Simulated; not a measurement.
# Eu2S4Li2, r2SCAN: a self-consistent calculation at fixed positions

Program: an electronic-structure code (development build), plane waves with its own PAW datasets. The cell is a known structure type with other elements put in, at an estimated volume. It was generated, and needn't be a real material.

## Input

Lengths are in Å, energies in eV and positions fractional. Keys for the starting density, mixing and convergence are left out.

```yaml
crystal:
  lattice:
    - [3.5297626, 6.11372618, 0.0]
    - [-1.7648813, 3.05686309, 0.0]
    - [0.0, -2.03790535, 7.3914758]
  atoms:
    - { symbol: Eu, position: [0.0, 0.0, 0.0] }
    - { symbol: Eu, position: [0.5, 0.0, 0.0] }
    - { symbol: S, position: [0.305, 0.61, 0.83] }
    - { symbol: S, position: [0.805, 0.61, 0.83] }
    - { symbol: Li, position: [0.415, 0.83, 0.49] }
    - { symbol: Li, position: [0.915, 0.83, 0.49] }
    - { symbol: S, position: [0.2, 0.4, 0.2] }
    - { symbol: S, position: [0.7, 0.4, 0.2] }
kpoints:
  mp_grid: { grid: [3, 6, 3], shift: [0.0, 0.0, 0.5] }
magnetization:
  spin_polarized: true
scf:
  occupations: { method: fermi_dirac }
hamiltonian:
  pseudopotentials: { kind: paw }
  xc: r2scan
basis:
  ecutwfc: 500
```

## Result

- Free energy: -21600.5580 eV per cell, -2700.0698 eV per atom (its zero depends on the PAW datasets)
- Energy extrapolated to zero smearing: -21600.4874 eV per cell
- Valence electrons: 64
- k-points at the start of the run: 28
- Spin: collinear
- Total spin moment of the cell: about 12.0 μB

Electrons near each atom are the smooth valence density's integral over a sphere (radii in Å: Eu 1.40, S 1.32, Li 1.40). The spheres may overlap, only waves up to 11 Å⁻¹ are summed, and the values aren't ionic charges. The spin moments are the program's own, from other spheres that don't overlap.

| Atom | Electrons | Spin moment, μB |
|---|---|---|
| Eu 1 | 15.44 | 6.08 |
| Eu 2 | 15.44 | 6.08 |
| S 3 | 5.76 | -0.13 |
| S 4 | 5.76 | -0.13 |
| Li 5 | 2.24 | 0.00 |
| Li 6 | 2.24 | 0.00 |
| S 7 | 5.58 | -0.15 |
| S 8 | 5.58 | -0.15 |

Long-wave Fourier components of the smooth valence density, as its integral over the cell times exp(-iG·r), in electrons:

| h k l | d, Å | Re | Im |
|---|---|---|---|
| 0 0 1 | 7.391 | 33.7 | -1.17 |
| 0 0 2 | 3.696 | 16.7 | 2.48 |
| 2 0 0 | 3.028 | 12.5 | 3.46 |
| 0 1 0 | 3.028 | 12.5 | 3.46 |
| 2 1 -1 | 3.028 | 12.5 | -3.46 |
| 2 0 -1 | 2.947 | 19.7 | -2.82 |
| 2 1 0 | 2.947 | 19.7 | 2.82 |
| 0 1 -1 | 2.947 | 19.7 | -2.82 |
| 2 0 1 | 2.677 | 8.39 | -2.15 |
| 2 1 -2 | 2.677 | 8.39 | 2.15 |
| 0 1 1 | 2.677 | 8.39 | -2.15 |
| 2 1 1 | 2.517 | 25.3 | -3.88 |
| 0 1 -2 | 2.517 | 25.3 | 3.88 |
| 2 0 -2 | 2.517 | 25.3 | 3.88 |

This state isn't known to be the ground state.
